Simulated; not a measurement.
# F4S2Dy3, r2SCAN: a self-consistent calculation at fixed positions

Program: an electronic-structure code (development build), plane waves with its own PAW datasets. The cell is a known structure type with other elements put in, at an estimated volume. It was generated, and needn't be a real material.

## Input

Lengths are in Å, energies in eV and positions fractional. Keys for the starting density, mixing and convergence are left out.

```yaml
crystal:
  lattice:
    - [0.0, 3.920657, 0.0]
    - [3.920657, 0.0, 0.0]
    - [1.960329, 1.960329, -9.603628]
  atoms:
    - { symbol: F, position: [0.9201, 0.4201, 0.1598] }
    - { symbol: F, position: [0.4201, 0.9201, 0.1598] }
    - { symbol: F, position: [0.0799, 0.5799, 0.8402] }
    - { symbol: F, position: [0.5799, 0.0799, 0.8402] }
    - { symbol: S, position: [0.1913, 0.1913, 0.6174] }
    - { symbol: S, position: [0.8087, 0.8087, 0.3826] }
    - { symbol: Dy, position: [0.0, 0.0, 0.0] }
    - { symbol: Dy, position: [0.34054, 0.34054, 0.31892] }
    - { symbol: Dy, position: [0.65946, 0.65946, 0.68108] }
kpoints:
  mp_grid: { grid: [5, 5, 2], shift: [0.0, 0.0, 0.5] }
magnetization:
  spin_polarized: false
scf:
  occupations: { method: fermi_dirac }
hamiltonian:
  pseudopotentials: { kind: paw }
  xc: r2scan
basis:
  ecutwfc: 500
```

## Result

- Free energy: -36910.7235 eV per cell, -4101.1915 eV per atom (its zero depends on the PAW datasets)
- Energy extrapolated to zero smearing: -36910.2646 eV per cell
- Valence electrons: 100
- k-points at the start of the run: 25 (the crystal's symmetry wasn't imposed)
- Spin: not polarised

Electrons near each atom are the smooth valence density's integral over a sphere (radii in Å: F 0.96, S 1.32, Dy 1.40). The spheres may overlap, only waves up to 11 Å⁻¹ are summed, and the values aren't ionic charges.

| Atom | Electrons |
|---|---|
| F 1 | 6.75 |
| F 2 | 6.75 |
| F 3 | 6.75 |
| F 4 | 6.75 |
| S 5 | 5.46 |
| S 6 | 5.46 |
| Dy 7 | 17.68 |
| Dy 8 | 17.72 |
| Dy 9 | 17.72 |

Long-wave Fourier components of the smooth valence density, as its integral over the cell times exp(-iG·r), in electrons:

| h k l | d, Å | Re | Im |
|---|---|---|---|
| 0 0 1 | 9.604 | 9.27 | 0.00 |
| 0 0 2 | 4.802 | -14.9 | 0.00 |
| 0 1 1 | 3.841 | 1.75 | 0.00 |
| 1 0 1 | 3.841 | 1.74 | 0.00 |
| 0 1 0 | 3.841 | 1.74 | 0.00 |
| 1 0 0 | 3.841 | 1.74 | 0.00 |
| 0 1 2 | 3.344 | 34.6 | 0.00 |
| 1 0 2 | 3.344 | 34.6 | 0.00 |
| 0 1 -1 | 3.344 | 34.6 | 0.00 |
| 1 0 -1 | 3.344 | 34.6 | 0.00 |
| 0 0 3 | 3.201 | 19.6 | 0.00 |
| 1 -1 0 | 2.772 | 19.3 | 0.00 |
| 1 1 1 | 2.772 | 19.3 | 0.00 |
| 0 1 3 | 2.744 | 9.42 | 0.00 |

This state isn't known to be the ground state.
